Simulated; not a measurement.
# LaBAl2Ru2, r2SCAN +U with spin-orbit coupling: a self-consistent calculation at fixed positions

Program: an electronic-structure code (development build), plane waves with its own PAW datasets. The cell matches entry 4315144 of the Crystallography Open Database, at 1.011 times its volume per atom.

## Input

Lengths are in Å, energies in eV and positions fractional. Keys for the starting density, mixing and convergence are left out.

```yaml
crystal:
  lattice:
    - [4.226286, 0.0, 0.0]
    - [0.0, 4.226286, 0.0]
    - [0.0, 0.0, 5.682525]
  atoms:
    - { symbol: La, position: [0.0, 0.0, 0.5] }
    - { symbol: B, position: [0.0, 0.0, 0.0] }
    - { symbol: Al, position: [0.5, 0.5, 0.2537] }
    - { symbol: Al, position: [0.5, 0.5, 0.7463] }
    - { symbol: Ru, position: [0.0, 0.5, 0.0] }
    - { symbol: Ru, position: [0.5, 0.0, 0.0] }
kpoints:
  mp_grid: { grid: [4, 4, 3], shift: [0.5, 0.5, 0.5] }
magnetization:
  noncollinear: true
  spin_orbit: true
scf:
  occupations: { method: cold, width: 0.1671 }
hamiltonian:
  pseudopotentials: { kind: paw_fr }
  xc: r2scan
  hubbard:
    projectors: all-electron-ortho-atomic
    sites: [{ species: Ru, l: d, u: 7.03, j: 0.64 }]
basis:
  ecutwfc: 500
```

## Result

- Free energy: -19248.9186 eV per cell, -3208.1531 eV per atom (its zero depends on the PAW datasets)
- Energy extrapolated to zero smearing: -19248.9139 eV per cell
- Valence electrons: 52
- k-points at the start of the run: 6
- Spin: spinor wavefunctions, with every site's spin moment under 0.01 μB

Electrons near each atom are the smooth valence density's integral over a sphere (radii in Å: La 1.40, B 1.15, Al 1.40, Ru 1.40). The spheres may overlap, only waves up to 11 Å⁻¹ are summed, and the values aren't ionic charges.

| Atom | Electrons |
|---|---|
| La 1 | 8.17 |
| B 2 | 3.03 |
| Al 3 | 2.33 |
| Al 4 | 2.33 |
| Ru 5 | 15.60 |
| Ru 6 | 15.60 |

Eigenvalues of the Hubbard occupation matrices (spin and orbital together):

- Ru 5 4d: 0.57 0.57 0.73 0.73 0.82 0.82 0.83 0.83 0.87 0.87
- Ru 6 4d: 0.57 0.57 0.73 0.73 0.82 0.82 0.83 0.83 0.87 0.87

Long-wave Fourier components of the smooth valence density, as its integral over the cell times exp(-iG·r), in electrons:

| h k l | d, Å | Re | Im |
|---|---|---|---|
| 0 0 1 | 5.683 | 22.2 | 0.00 |
| 0 1 0 | 4.226 | 5.59 | 0.00 |
| 1 0 0 | 4.226 | 5.59 | 0.00 |
| 0 1 1 | 3.391 | -3.19 | 0.00 |
| 0 1 -1 | 3.391 | -3.19 | 0.00 |
| 1 0 1 | 3.391 | -3.19 | 0.00 |
| 1 0 -1 | 3.391 | -3.19 | 0.00 |
| 1 1 0 | 2.988 | -13.3 | 0.00 |
| 1 -1 0 | 2.988 | -13.3 | 0.00 |
| 0 0 2 | 2.841 | 22.3 | 0.00 |
| 1 1 1 | 2.645 | -19.2 | 0.00 |
| 1 1 -1 | 2.645 | -19.2 | 0.00 |
| 1 -1 1 | 2.645 | -19.2 | 0.00 |
| 1 -1 -1 | 2.645 | -19.2 | 0.00 |

A later search on this cell and these settings reached a lower state, so the state above isn't the ground state.
